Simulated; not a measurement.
# NH3, PBE0: a self-consistent calculation at fixed positions

Program: an electronic-structure code (development build), plane waves with its own PAW datasets. The system is an isolated atom, molecule or cluster in a periodic box.

## Input

Lengths are in Å, energies in eV and positions fractional. Keys for the starting density, mixing and convergence are left out.

```yaml
crystal:
  lattice:
    - [11.344532, 0.0, 0.0]
    - [0.0, 12.323588, 0.0]
    - [0.0, 0.0, 12.053219]
  atoms:
    - { symbol: "N", position: [0.525030673, 0.500705472, 0.523335128] }
    - { symbol: H, position: [0.474969327, 0.437235075, 0.552957198] }
    - { symbol: H, position: [0.511503933, 0.497813741, 0.447042802] }
    - { symbol: H, position: [0.478033921, 0.562764925, 0.54873561] }
kpoints:
  mp_grid: { grid: [1, 1, 1], shift: [0, 0, 0] }
magnetization:
  spin_polarized: false
scf:
  occupations: { method: gaussian, width: 0.0249 }
hamiltonian:
  pseudopotentials: { kind: paw }
  xc: pbe0
basis:
  ecutwfc: 420
```

## Result

- Free energy: -432.4946 eV per cell, -108.1237 eV per atom (its zero depends on the PAW datasets)
- Valence electrons: 8
- k-points at the start of the run: 1
- Spin: not polarised

Electrons near each atom are the smooth valence density's integral over a sphere (radii in Å: N 1.02, H 0.66). The spheres may overlap, only waves up to 11 Å⁻¹ are summed, and the values aren't ionic charges.

| Atom | Electrons |
|---|---|
| N 1 | 5.57 |
| H 2 | 0.95 |
| H 3 | 1.15 |
| H 4 | 1.04 |

Long-wave Fourier components of the smooth valence density, as its integral over the cell times exp(-iG·r), in electrons:

| h k l | d, Å | Re | Im |
|---|---|---|---|
| 0 1 0 | 12.324 | -7.68 | 0.01 |
| 0 0 1 | 12.053 | -7.61 | 1.05 |
| 1 0 0 | 11.345 | -7.63 | 0.72 |
| 0 1 1 | 8.617 | 7.31 | -1.00 |
| 0 1 -1 | 8.617 | 7.30 | 0.97 |
| 1 1 0 | 8.347 | 7.32 | -0.72 |
| 1 -1 0 | 8.347 | 7.34 | -0.70 |
| 1 0 1 | 8.261 | 7.19 | -1.69 |
| 1 0 -1 | 8.261 | 7.32 | 0.30 |
| 1 1 1 | 6.862 | -6.90 | 1.63 |
| 1 1 -1 | 6.862 | -7.03 | -0.23 |
| 1 -1 1 | 6.862 | -6.91 | 1.61 |
| 1 -1 -1 | 6.862 | -7.04 | -0.27 |
| 0 2 0 | 6.162 | 6.80 | -0.02 |

This state isn't known to be the ground state.
